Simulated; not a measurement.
# GdPd2Al3, PBE: a self-consistent calculation at fixed positions

Program: an electronic-structure code (development build), plane waves with its own PAW datasets. The cell is strained, with displaced atoms. It was generated, and needn't be a real material.

## Input

Lengths are in Å, energies in eV and positions fractional. Keys for the starting density, mixing and convergence are left out.

```yaml
crystal:
  lattice:
    - [5.463017, -0.059905, 0.10265]
    - [-2.783387, 4.80701, -0.032224]
    - [0.079839, 0.017155, 4.150117]
  atoms:
    - { symbol: Gd, position: [0.06243, 0.934943, 0.944089] }
    - { symbol: Pd, position: [0.327727, 0.661009, 0.953372] }
    - { symbol: Pd, position: [0.628497, 0.336047, 0.987522] }
    - { symbol: Al, position: [0.498364, 0.970562, 0.531115] }
    - { symbol: Al, position: [0.468664, 0.435392, 0.486572] }
    - { symbol: Al, position: [0.928589, 0.458033, 0.565075] }
kpoints:
  mp_grid: { grid: [4, 4, 4], shift: [0.0, 0.5, 0.0] }
magnetization:
  spin_polarized: false
scf:
  occupations: { method: fermi_dirac }
  lower_state_search: "off"
hamiltonian:
  pseudopotentials: { kind: paw }
  xc: pbe
basis:
  ecutwfc: 420
```

## Result

- Free energy: -24885.4093 eV per cell, -4147.5682 eV per atom (its zero depends on the PAW datasets)
- Energy extrapolated to zero smearing: -24884.9801 eV per cell
- Valence electrons: 63
- k-points at the start of the run: 32
- Spin: not polarised

Electrons near each atom are the smooth valence density's integral over a sphere (radii in Å: Gd 1.40, Pd 1.40, Al 1.40). The spheres may overlap, only waves up to 11 Å⁻¹ are summed, and the values aren't ionic charges.

| Atom | Electrons |
|---|---|
| Gd 1 | 16.03 |
| Pd 2 | 17.55 |
| Pd 3 | 17.71 |
| Al 4 | 2.46 |
| Al 5 | 2.45 |
| Al 6 | 2.58 |

Long-wave Fourier components of the smooth valence density, as its integral over the cell times exp(-iG·r), in electrons:

| h k l | d, Å | Re | Im |
|---|---|---|---|
| 1 -1 0 | 4.785 | -3.28 | -12.1 |
| 0 1 0 | 4.776 | -4.19 | 4.72 |
| 1 0 0 | 4.695 | -6.09 | -7.41 |
| 0 0 1 | 4.148 | 36.4 | 10.5 |
| 1 -1 1 | 3.180 | -0.61 | -8.77 |
| 1 0 1 | 3.167 | 0.24 | -4.29 |
| 0 1 1 | 3.145 | -6.07 | 4.89 |
| 0 1 -1 | 3.118 | 1.25 | 2.83 |
| 1 -1 -1 | 3.090 | -1.93 | -8.84 |
| 1 0 -1 | 3.053 | -7.23 | -6.69 |
| 1 -2 0 | 2.777 | 24.5 | -6.22 |
| 2 -1 0 | 2.729 | 23.4 | -3.66 |
| 1 1 0 | 2.724 | 30.5 | 3.11 |
| 2 -2 0 | 2.393 | -12.9 | -11.8 |

This state isn't known to be the ground state.
